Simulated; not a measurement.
# Ru2Sn8Mg2, PBE: a self-consistent calculation at fixed positions

Program: an electronic-structure code (development build), plane waves with its own PAW datasets. The cell is strained, with displaced atoms. It was generated, and needn't be a real material.

## Input

Lengths are in Å, energies in eV and positions fractional. Keys for the starting density, mixing and convergence are left out.

```yaml
crystal:
  lattice:
    - [0.150624, 6.877645, 0.095602]
    - [6.680454, 0.150624, -0.167121]
    - [3.554014, 3.43492, -5.615126]
  atoms:
    - { symbol: Ru, position: [0.240723, 0.25092, 0.514936] }
    - { symbol: Ru, position: [0.721432, 0.725381, 0.510901] }
    - { symbol: Sn, position: [0.714301, 0.531966, 0.260764] }
    - { symbol: Sn, position: [0.504958, 0.000125, 0.262765] }
    - { symbol: Sn, position: [0.999018, 0.215349, 0.259524] }
    - { symbol: Sn, position: [0.187032, 0.721875, 0.27661] }
    - { symbol: Sn, position: [0.786184, 0.287339, 0.717276] }
    - { symbol: Sn, position: [0.992146, 0.774367, 0.734406] }
    - { symbol: Sn, position: [0.470877, 0.980144, 0.721859] }
    - { symbol: Sn, position: [0.274838, 0.489975, 0.73641] }
    - { symbol: Mg, position: [0.013257, 0.03783, 0.961724] }
    - { symbol: Mg, position: [0.510836, 0.504823, 0.975871] }
kpoints:
  mp_grid: { grid: [3, 3, 3], shift: [0.0, 0.5, 0.0] }
magnetization:
  spin_polarized: false
scf:
  occupations: { method: fermi_dirac }
  lower_state_search: "off"
hamiltonian:
  pseudopotentials: { kind: paw }
  xc: pbe
basis:
  ecutwfc: 420
```

## Result

- Free energy: -63799.4941 eV per cell, -5316.6245 eV per atom (its zero depends on the PAW datasets)
- Energy extrapolated to zero smearing: -63799.4356 eV per cell
- Valence electrons: 164
- k-points at the start of the run: 14
- Spin: not polarised

Electrons near each atom are the smooth valence density's integral over a sphere (radii in Å: Ru 1.40, Sn 1.40, Mg 1.40). The spheres may overlap, only waves up to 11 Å⁻¹ are summed, and the values aren't ionic charges.

| Atom | Electrons |
|---|---|
| Ru 1 | 15.10 |
| Ru 2 | 15.18 |
| Sn 3 | 12.32 |
| Sn 4 | 12.30 |
| Sn 5 | 12.27 |
| Sn 6 | 12.30 |
| Sn 7 | 12.36 |
| Sn 8 | 12.33 |
| Sn 9 | 12.32 |
| Sn 10 | 12.42 |
| Mg 11 | 9.22 |
| Mg 12 | 9.10 |

Long-wave Fourier components of the smooth valence density, as its integral over the cell times exp(-iG·r), in electrons:

| h k l | d, Å | Re | Im |
|---|---|---|---|
| 1 0 0 | 5.928 | 1.23 | -1.02 |
| 0 1 1 | 5.855 | 3.26 | -3.26 |
| 1 0 1 | 5.772 | 5.18 | -0.11 |
| 0 1 0 | 5.599 | -2.73 | 1.32 |
| 0 0 1 | 5.572 | -21.2 | 5.41 |
| 1 1 1 | 4.898 | 12.2 | 3.24 |
| 1 -1 0 | 4.680 | 10.6 | 0.06 |
| 1 1 2 | 3.708 | -7.58 | 4.38 |
| 1 -1 -1 | 3.687 | -1.67 | -2.49 |
| 1 1 0 | 3.650 | -4.93 | -9.06 |
| 1 -1 1 | 3.489 | -2.97 | 3.31 |
| 2 0 1 | 3.435 | 15.2 | 0.81 |
| 0 2 1 | 3.335 | 16.2 | 0.11 |
| 0 1 2 | 3.318 | -5.24 | -3.56 |

This state isn't known to be the ground state.
